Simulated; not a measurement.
# Si2Al2Nd, r2SCAN: a self-consistent calculation at fixed positions

Program: an electronic-structure code (development build), plane waves with its own PAW datasets. The cell is a known structure type with other elements put in, then strained and with its atoms displaced. It was generated, and needn't be a real material.

## Input

Lengths are in Å, energies in eV and positions fractional. Keys for the starting density, mixing and convergence are left out.

```yaml
crystal:
  lattice:
    - [2.235701, 3.784128, -0.035087]
    - [-2.171828, 3.747251, -0.05196]
    - [0.027003, -0.080429, 6.712069]
  atoms:
    - { symbol: Si, position: [0.417524, 0.34068, 0.251079] }
    - { symbol: Si, position: [0.610433, 0.68567, 0.725355] }
    - { symbol: Al, position: [0.318328, 0.38189, 0.616504] }
    - { symbol: Al, position: [0.620752, 0.627908, 0.352031] }
    - { symbol: Nd, position: [0.000978, 0.080491, 0.995654] }
kpoints:
  mp_grid: { grid: [5, 5, 3], shift: [0.5, 0.0, 0.5] }
magnetization:
  spin_polarized: false
scf:
  occupations: { method: fermi_dirac }
  lower_state_search: standard
hamiltonian:
  pseudopotentials: { kind: paw }
  xc: r2scan
basis:
  ecutwfc: 500
```

## Result

- Free energy: -9700.8889 eV per cell, -1940.1778 eV per atom (its zero depends on the PAW datasets)
- Energy extrapolated to zero smearing: -9700.7027 eV per cell
- Valence electrons: 28
- k-points at the start of the run: 38
- Spin: not polarised

Electrons near each atom are the smooth valence density's integral over a sphere (radii in Å: Si 1.40, Al 1.40, Nd 1.40). The spheres may overlap, only waves up to 11 Å⁻¹ are summed, and the values aren't ionic charges.

| Atom | Electrons |
|---|---|
| Si 1 | 3.69 |
| Si 2 | 3.44 |
| Al 3 | 2.09 |
| Al 4 | 2.43 |
| Nd 5 | 11.52 |

Long-wave Fourier components of the smooth valence density, as its integral over the cell times exp(-iG·r), in electrons:

| h k l | d, Å | Re | Im |
|---|---|---|---|
| 0 0 1 | 6.710 | 8.27 | -0.06 |
| 1 0 0 | 3.832 | 4.00 | 0.01 |
| 0 1 0 | 3.776 | 4.01 | -3.90 |
| 1 1 0 | 3.764 | 6.67 | -4.07 |
| 0 0 2 | 3.355 | 4.37 | -0.03 |
| 1 0 -1 | 3.335 | 8.90 | -0.60 |
| 1 0 1 | 3.321 | 7.27 | 0.60 |
| 0 1 -1 | 3.317 | 8.95 | -4.20 |
| 1 1 -1 | 3.317 | 4.55 | -2.92 |
| 0 1 1 | 3.264 | 5.34 | -3.18 |
| 1 1 1 | 3.251 | 8.22 | -3.95 |
| 1 1 -2 | 2.535 | 4.32 | -2.89 |
| 0 1 -2 | 2.532 | 4.94 | -2.75 |
| 1 0 -2 | 2.530 | 6.10 | -0.48 |

This state isn't known to be the ground state.
